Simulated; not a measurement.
# Ge2Os2Tb, a composed functional: a self-consistent calculation at fixed positions

Program: an electronic-structure code (development build), plane waves with its own PAW datasets. The cell is a known structure type with other elements put in, then strained and with its atoms displaced. It was generated, and needn't be a real material.

## Input

Lengths are in Å, energies in eV and positions fractional. Keys for the starting density, mixing and convergence are left out.

```yaml
crystal:
  lattice:
    - [-0.012999, 4.230923, 0.056775]
    - [4.393505, -0.012999, 0.035926]
    - [2.147998, 2.042183, -4.813593]
  atoms:
    - { symbol: Ge, position: [0.399014, 0.369615, 0.258976] }
    - { symbol: Ge, position: [0.637251, 0.609791, 0.7184] }
    - { symbol: Os, position: [0.775315, 0.234304, 0.551126] }
    - { symbol: Os, position: [0.233407, 0.755796, 0.526763] }
    - { symbol: Tb, position: [0.962325, 0.036678, 0.985433] }
kpoints:
  mp_grid: { grid: [5, 5, 4], shift: [0.0, 0.5, 0.5] }
magnetization:
  spin_polarized: false
scf:
  occupations: { method: fermi_dirac }
  lower_state_search: standard
hamiltonian:
  pseudopotentials: { kind: paw }
  xc: { exchange: r2scan, correlation: pbesol }
basis:
  ecutwfc: 500
```

## Result

- Free energy: -41400.9685 eV per cell, -8280.1937 eV per atom (its zero depends on the PAW datasets)
- Energy extrapolated to zero smearing: -41400.9050 eV per cell
- Valence electrons: 79
- k-points at the start of the run: 50
- Spin: not polarised

Electrons near each atom are the smooth valence density's integral over a sphere (radii in Å: Ge 1.40, Os 1.40, Tb 1.40). The spheres may overlap, only waves up to 11 Å⁻¹ are summed, and the values aren't ionic charges.

| Atom | Electrons |
|---|---|
| Ge 1 | 13.34 |
| Ge 2 | 14.09 |
| Os 3 | 15.23 |
| Os 4 | 15.12 |
| Tb 5 | 16.83 |

Long-wave Fourier components of the smooth valence density, as its integral over the cell times exp(-iG·r), in electrons:

| h k l | d, Å | Re | Im |
|---|---|---|---|
| 0 0 1 | 4.858 | -12.7 | 7.43 |
| 0 1 0 | 4.029 | -1.07 | -4.22 |
| 0 1 1 | 3.978 | 1.06 | -3.73 |
| 1 0 0 | 3.917 | 0.28 | 5.01 |
| 1 0 1 | 3.840 | -4.39 | 6.27 |
| 1 -1 0 | 3.057 | 11.4 | 2.90 |
| 1 1 1 | 3.037 | 12.9 | 6.05 |
| 0 1 -1 | 2.628 | 21.4 | -3.96 |
| 1 1 0 | 2.612 | 27.1 | 0.03 |
| 1 0 -1 | 2.606 | 22.7 | -1.25 |
| 1 -1 -1 | 2.596 | 22.5 | 7.18 |
| 0 1 2 | 2.586 | 24.2 | 3.29 |
| 1 -1 1 | 2.578 | 20.3 | 1.23 |
| 1 1 2 | 2.540 | 17.2 | -5.56 |

This state isn't known to be the ground state.
